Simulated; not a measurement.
# Hg, PBE: a self-consistent calculation at fixed positions

Program: an electronic-structure code (development build), plane waves with its own PAW datasets. The system is an isolated atom, molecule or cluster in a periodic box.

## Input

Lengths are in Å, energies in eV and positions fractional. Keys for the starting density, mixing and convergence are left out.

```yaml
crystal:
  lattice:
    - [9.076904, 0.0, 0.0]
    - [0.0, 8.963497, 0.0]
    - [0.0, 0.0, 8.754933]
  atoms:
    - { symbol: Hg, position: [0.959553, 0.702944, 0.409221] }
kpoints:
  mp_grid: { grid: [1, 1, 1], shift: [0.0, 0.0, 0.0] }
magnetization:
  spin_polarized: false
scf:
  occupations: { method: gaussian, width: 0.0223 }
  lower_state_search: "off"
hamiltonian:
  pseudopotentials: { kind: paw }
  xc: pbe
basis:
  ecutwfc: 420
```

## Result

- Free energy: -13813.2782 eV per cell, -13813.2782 eV per atom (its zero depends on the PAW datasets)
- Energy extrapolated to zero smearing: -13813.2782 eV per cell
- Valence electrons: 20
- k-points at the start of the run: 1
- Spin: not polarised

Electrons near each atom are the smooth valence density's integral over a sphere (radii in Å: Hg 1.40). The spheres may overlap, only waves up to 11 Å⁻¹ are summed, and the values aren't ionic charges.

| Atom | Electrons |
|---|---|
| Hg 1 | 18.47 |

Long-wave Fourier components of the smooth valence density, as its integral over the cell times exp(-iG·r), in electrons:

| h k l | d, Å | Re | Im |
|---|---|---|---|
| 1 0 0 | 9.077 | 18.3 | 4.75 |
| 0 1 0 | 8.963 | -5.49 | 18.0 |
| 0 0 1 | 8.755 | -15.8 | -10.1 |
| 1 1 0 | 6.378 | -9.32 | 15.2 |
| 1 -1 0 | 6.378 | -0.74 | -17.8 |
| 1 0 1 | 6.301 | -12.1 | -13.1 |
| 1 0 -1 | 6.301 | -16.9 | 5.53 |
| 0 1 1 | 6.263 | 13.5 | -11.5 |
| 0 1 -1 | 6.263 | -4.82 | -17.1 |
| 1 1 1 | 5.155 | 15.2 | -7.33 |
| 1 1 -1 | 5.155 | -0.35 | -16.8 |
| 1 -1 1 | 5.155 | -8.50 | 14.5 |
| 1 -1 -1 | 5.155 | 9.68 | 13.8 |
| 2 0 0 | 4.538 | 14.0 | 7.83 |

This state isn't known to be the ground state.
